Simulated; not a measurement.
# Mn2Ti2O6, PBE +U: a self-consistent calculation at fixed positions

Program: an electronic-structure code (development build), plane waves with its own PAW datasets. The cell matches entry 9007673 of the Crystallography Open Database, at 1.012 times its volume per atom.

## Input

Lengths are in Å, energies in eV and positions fractional. Keys for the starting density, mixing and convergence are left out.

```yaml
crystal:
  lattice:
    - [2.57931847, 1.48916869, 4.77919253]
    - [-2.57931847, 1.48916869, 4.77919253]
    - [0.0, -2.97833738, 4.77919253]
  atoms:
    - { symbol: Mn, position: [0.36002, 0.36002, 0.36002] }
    - { symbol: Mn, position: [0.63998, 0.63998, 0.63998] }
    - { symbol: Ti, position: [0.14758, 0.14758, 0.14758] }
    - { symbol: Ti, position: [0.85242, 0.85242, 0.85242] }
    - { symbol: O, position: [0.56283, 0.95603, 0.21293] }
    - { symbol: O, position: [0.21293, 0.56283, 0.95603] }
    - { symbol: O, position: [0.95603, 0.21293, 0.56283] }
    - { symbol: O, position: [0.43717, 0.04397, 0.78707] }
    - { symbol: O, position: [0.78707, 0.43717, 0.04397] }
    - { symbol: O, position: [0.04397, 0.78707, 0.43717] }
kpoints:
  mp_grid: { grid: [4, 4, 4], shift: [0.5, 0.5, 0.5] }
magnetization:
  spin_polarized: true
scf:
  occupations: { method: fermi_dirac, width: 0.1019 }
hamiltonian:
  pseudopotentials: { kind: paw }
  xc: pbe
  hubbard:
    projectors: all-electron-ortho-atomic
    sites:
      - { species: Mn, l: d, u: 7.5, j: 0.84 }
      - { species: Ti, l: d, u: 2.1, j: 0.82 }
basis:
  ecutwfc: 420
```

## Result

- Free energy: -16206.4172 eV per cell, -1620.6417 eV per atom (its zero depends on the PAW datasets)
- Energy extrapolated to zero smearing: -16206.4172 eV per cell
- Valence electrons: 90
- k-points at the start of the run: 32 (the crystal's symmetry wasn't imposed)
- Spin: collinear
- Total spin moment of the cell: about 0.0 μB

Electrons near each atom are the smooth valence density's integral over a sphere (radii in Å: Mn 1.40, Ti 1.40, O 0.95). The spheres may overlap, only waves up to 11 Å⁻¹ are summed, and the values aren't ionic charges. The spin moments are the program's own, from other spheres that don't overlap.

| Atom | Electrons | Spin moment, μB |
|---|---|---|
| Mn 1 | 14.10 | -4.21 |
| Mn 2 | 14.10 | 4.21 |
| Ti 3 | 11.95 | 0.01 |
| Ti 4 | 11.95 | -0.01 |
| O 5 | 5.76 | 0.00 |
| O 6 | 5.76 | 0.00 |
| O 7 | 5.76 | 0.00 |
| O 8 | 5.76 | 0.00 |
| O 9 | 5.76 | 0.00 |
| O 10 | 5.76 | 0.00 |

Long-wave Fourier components of the smooth valence density, as its integral over the cell times exp(-iG·r), in electrons:

| h k l | d, Å | Re | Im |
|---|---|---|---|
| 1 1 1 | 4.779 | 0.71 | 0.00 |
| 0 1 0 | 4.265 | -1.85 | 0.00 |
| 1 0 0 | 4.265 | -1.85 | 0.00 |
| 0 0 1 | 4.265 | -1.85 | 0.00 |
| 0 1 1 | 3.792 | -12.5 | 0.00 |
| 1 0 1 | 3.792 | -12.5 | 0.00 |
| 1 1 0 | 3.792 | -12.5 | 0.00 |
| 1 2 1 | 2.796 | -27.3 | 0.00 |
| 2 1 1 | 2.796 | -27.3 | 0.00 |
| 1 1 2 | 2.796 | -27.3 | 0.00 |
| 1 -1 0 | 2.579 | 19.9 | 0.00 |
| 0 1 -1 | 2.579 | 19.9 | 0.00 |
| 1 0 -1 | 2.579 | 19.9 | 0.00 |
| 1 2 2 | 2.413 | 3.17 | 0.00 |

This state isn't known to be the ground state.
